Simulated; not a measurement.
# Sb3Ti2Pd, r2SCAN +U: a self-consistent calculation at fixed positions

Program: an electronic-structure code (development build), plane waves with its own PAW datasets. The cell is a known structure type with other elements put in, then strained and with its atoms displaced. It was generated, and needn't be a real material.

## Input

Lengths are in Å, energies in eV and positions fractional. Keys for the starting density, mixing and convergence are left out.

```yaml
crystal:
  lattice:
    - [3.965597, -0.008541, -0.012476]
    - [-0.008541, 3.982755, 0.00785]
    - [-0.027486, 0.017295, 8.748725]
  atoms:
    - { symbol: Sb, position: [0.994807, 0.491096, 0.377914] }
    - { symbol: Sb, position: [0.492391, 0.003584, 0.60948] }
    - { symbol: Ti, position: [0.997616, 0.50434, 0.731733] }
    - { symbol: Ti, position: [0.508593, 0.004128, 0.263068] }
    - { symbol: Sb, position: [0.50424, 0.517921, 0.002837] }
    - { symbol: Pd, position: [0.002683, 0.007743, 0.999294] }
kpoints:
  mp_grid: { grid: [5, 5, 2], shift: [0.0, 0.5, 0.0] }
magnetization:
  spin_polarized: false
scf:
  occupations: { method: fermi_dirac }
  lower_state_search: "off"
hamiltonian:
  pseudopotentials: { kind: paw }
  xc: r2scan
  hubbard:
    projectors: all-electron-ortho-atomic
    sites:
      - { species: Pd, l: d, u_eff: 2.52 }
      - { species: Ti, l: d, u_eff: 6.97 }
basis:
  ecutwfc: 500
```

## Result

- Free energy: -31482.0444 eV per cell, -5247.0074 eV per atom (its zero depends on the PAW datasets)
- Energy extrapolated to zero smearing: -31481.9963 eV per cell
- Valence electrons: 87
- k-points at the start of the run: 26
- Spin: not polarised

Electrons near each atom are the smooth valence density's integral over a sphere (radii in Å: Sb 1.40, Ti 1.40, Pd 1.40). The spheres may overlap, only waves up to 11 Å⁻¹ are summed, and the values aren't ionic charges.

| Atom | Electrons |
|---|---|
| Sb 1 | 13.15 |
| Sb 2 | 13.13 |
| Ti 3 | 10.45 |
| Ti 4 | 10.50 |
| Sb 5 | 13.22 |
| Pd 6 | 17.38 |

Eigenvalues of the Hubbard occupation matrices (for one spin):

- Ti 3 3d: 0.04 0.06 0.12 0.13 0.84
- Ti 4 3d: 0.05 0.07 0.13 0.14 0.83
- Pd 6 4d: 0.89 0.96 0.97 0.97 0.98

Long-wave Fourier components of the smooth valence density, as its integral over the cell times exp(-iG·r), in electrons:

| h k l | d, Å | Re | Im |
|---|---|---|---|
| 0 0 1 | 8.748 | 8.04 | -1.04 |
| 0 0 2 | 4.374 | 10.8 | -0.65 |
| 0 1 0 | 3.983 | 3.18 | -0.31 |
| 1 0 0 | 3.966 | 3.09 | 0.48 |
| 0 1 1 | 3.630 | 2.22 | -1.29 |
| 1 0 -1 | 3.620 | 2.50 | -2.76 |
| 0 1 -1 | 3.619 | 3.51 | 3.43 |
| 1 0 1 | 3.603 | 4.19 | 2.94 |
| 0 1 2 | 2.951 | 4.69 | -13.7 |
| 1 0 -2 | 2.947 | 2.43 | -15.4 |
| 0 1 -2 | 2.939 | 3.72 | 14.4 |
| 1 0 2 | 2.929 | 0.73 | 14.3 |
| 0 0 3 | 2.916 | 34.1 | 1.00 |
| 1 -1 0 | 2.816 | -10.8 | 0.59 |

A later search on this cell and these settings reached a lower state, so the state above isn't the ground state.
